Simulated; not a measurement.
# Ag4Ga4, a composed functional: a self-consistent calculation at fixed positions

Program: an electronic-structure code (development build), plane waves with its own PAW datasets. The cell is a crystal's, with a point defect. It was generated, and needn't be a real material.

## Input

Lengths are in Å, energies in eV and positions fractional. Keys for the starting density, mixing and convergence are left out.

```yaml
crystal:
  lattice:
    - [2.994996, 0.02581, -3.118909]
    - [-0.026487, 6.396847, -0.078106]
    - [3.059756, -0.052296, 3.183669]
  atoms:
    - { symbol: Ag, position: [0.016497, 0.244525, 0.493845] }
    - { symbol: Ga, position: [0.989487, 0.75575, 0.478452] }
    - { symbol: Ga, position: [0.520258, 0.246351, 0.997839] }
    - { symbol: Ga, position: [0.498869, 0.768438, 0.020767] }
    - { symbol: Ag, position: [0.026867, 0.996053, 0.980346] }
    - { symbol: Ag, position: [0.02259, 0.520955, 0.005916] }
    - { symbol: Ga, position: [0.511476, 0.010857, 0.483423] }
    - { symbol: Ag, position: [0.484961, 0.506275, 0.481265] }
kpoints:
  mp_grid: { grid: [4, 3, 4], shift: [0.0, 0.5, 0.5] }
magnetization:
  spin_polarized: false
scf:
  occupations: { method: cold, width: 0.1178 }
  lower_state_search: "off"
hamiltonian:
  pseudopotentials: { kind: paw }
  xc: { exchange: r2scan, correlation: pbesol }
basis:
  ecutwfc: 500
```

## Result

- Free energy: -45629.6124 eV per cell, -5703.7016 eV per atom (its zero depends on the PAW datasets)
- Energy extrapolated to zero smearing: -45629.6138 eV per cell
- Valence electrons: 128
- k-points at the start of the run: 24
- Spin: not polarised

Electrons near each atom are the smooth valence density's integral over a sphere (radii in Å: Ag 1.40, Ga 1.40). The spheres may overlap, only waves up to 11 Å⁻¹ are summed, and the values aren't ionic charges.

| Atom | Electrons |
|---|---|
| Ag 1 | 18.33 |
| Ga 2 | 12.22 |
| Ga 3 | 12.15 |
| Ga 4 | 12.24 |
| Ag 5 | 18.38 |
| Ag 6 | 18.27 |
| Ga 7 | 12.24 |
| Ag 8 | 18.28 |

Long-wave Fourier components of the smooth valence density, as its integral over the cell times exp(-iG·r), in electrons:

| h k l | d, Å | Re | Im |
|---|---|---|---|
| 0 1 0 | 6.395 | -2.62 | -2.91 |
| 0 0 1 | 4.411 | 0.03 | -4.93 |
| 1 0 0 | 4.320 | 9.16 | -5.06 |
| 0 1 -1 | 3.671 | 2.51 | 3.85 |
| 1 1 0 | 3.598 | 3.36 | -0.21 |
| 0 1 1 | 3.593 | 6.95 | 9.15 |
| 1 -1 0 | 3.562 | 4.06 | 3.51 |
| 0 2 0 | 3.198 | 7.30 | -3.59 |
| 1 0 -1 | 3.150 | 7.05 | -4.57 |
| 1 0 1 | 3.027 | 7.02 | 1.30 |
| 1 1 -1 | 2.854 | -2.04 | 1.48 |
| 1 -1 -1 | 2.799 | -9.36 | -8.47 |
| 1 -1 1 | 2.744 | -7.16 | -5.61 |
| 1 1 1 | 2.727 | -1.88 | 4.48 |

This state isn't known to be the ground state.
